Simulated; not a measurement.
# La2Ru2As2O2, PBE: a self-consistent calculation at fixed positions

Program: an electronic-structure code (development build), plane waves with its own PAW datasets. The cell is a known structure type with other elements put in, at an estimated volume. It was generated, and needn't be a real material.

## Input

Lengths are in Å, energies in eV and positions fractional. Keys for the starting density, mixing and convergence are left out.

```yaml
crystal:
  lattice:
    - [4.153599, 0.0, 0.0]
    - [0.0, 4.153599, 0.0]
    - [0.0, 0.0, 8.328062]
  atoms:
    - { symbol: La, position: [0.25, 0.25, 0.13338] }
    - { symbol: La, position: [0.75, 0.75, 0.86662] }
    - { symbol: Ru, position: [0.75, 0.25, 0.5], spin: 2, spin_axis: [0.61854, 0.66356, -0.42084] }
    - { symbol: Ru, position: [0.25, 0.75, 0.5], spin: 2, spin_axis: [-0.92248, 0.21928, 0.31772] }
    - { symbol: As, position: [0.25, 0.25, 0.6664] }
    - { symbol: As, position: [0.75, 0.75, 0.3336] }
    - { symbol: O, position: [0.75, 0.25, 0.0] }
    - { symbol: O, position: [0.25, 0.75, 0.0] }
kpoints:
  mp_grid: { grid: [4, 4, 2], shift: [0.5, 0.5, 0.5] }
magnetization:
  noncollinear: true
  spin_orbit: false
scf:
  occupations: { method: fermi_dirac }
hamiltonian:
  pseudopotentials: { kind: paw }
  xc: pbe
basis:
  ecutwfc: 420
```

## Result

- Free energy: -35114.6861 eV per cell, -4389.3358 eV per atom (its zero depends on the PAW datasets)
- Energy extrapolated to zero smearing: -35114.6284 eV per cell
- Valence electrons: 96
- k-points at the start of the run: 3
- Spin: spinor wavefunctions, with every site's spin moment under 0.01 μB

Electrons near each atom are the smooth valence density's integral over a sphere (radii in Å: La 1.40, Ru 1.40, As 1.40, O 0.95). The spheres may overlap, only waves up to 11 Å⁻¹ are summed, and the values aren't ionic charges.

| Atom | Electrons |
|---|---|
| La 1 | 8.31 |
| La 2 | 8.31 |
| Ru 3 | 15.22 |
| Ru 4 | 15.22 |
| As 5 | 14.35 |
| As 6 | 14.35 |
| O 7 | 5.72 |
| O 8 | 5.72 |

Long-wave Fourier components of the smooth valence density, as its integral over the cell times exp(-iG·r), in electrons:

| h k l | d, Å | Re | Im |
|---|---|---|---|
| 0 0 1 | 8.328 | -19.7 | 0.00 |
| 0 0 2 | 4.164 | 21.7 | 0.00 |
| 0 1 1 | 3.717 | 11.5 | 0.00 |
| 0 1 -1 | 3.717 | -11.5 | 0.00 |
| 1 0 1 | 3.717 | 11.5 | 0.00 |
| 1 0 -1 | 3.717 | -11.5 | 0.00 |
| 0 1 2 | 2.941 | -24.9 | 0.00 |
| 0 1 -2 | 2.941 | 24.9 | 0.00 |
| 1 0 2 | 2.941 | -24.9 | 0.00 |
| 1 0 -2 | 2.941 | 24.9 | 0.00 |
| 1 1 0 | 2.937 | 0.30 | 0.00 |
| 1 -1 0 | 2.937 | -0.30 | 0.00 |
| 0 0 3 | 2.776 | 4.18 | 0.00 |
| 1 1 1 | 2.770 | -4.43 | 0.00 |

This state isn't known to be the ground state.
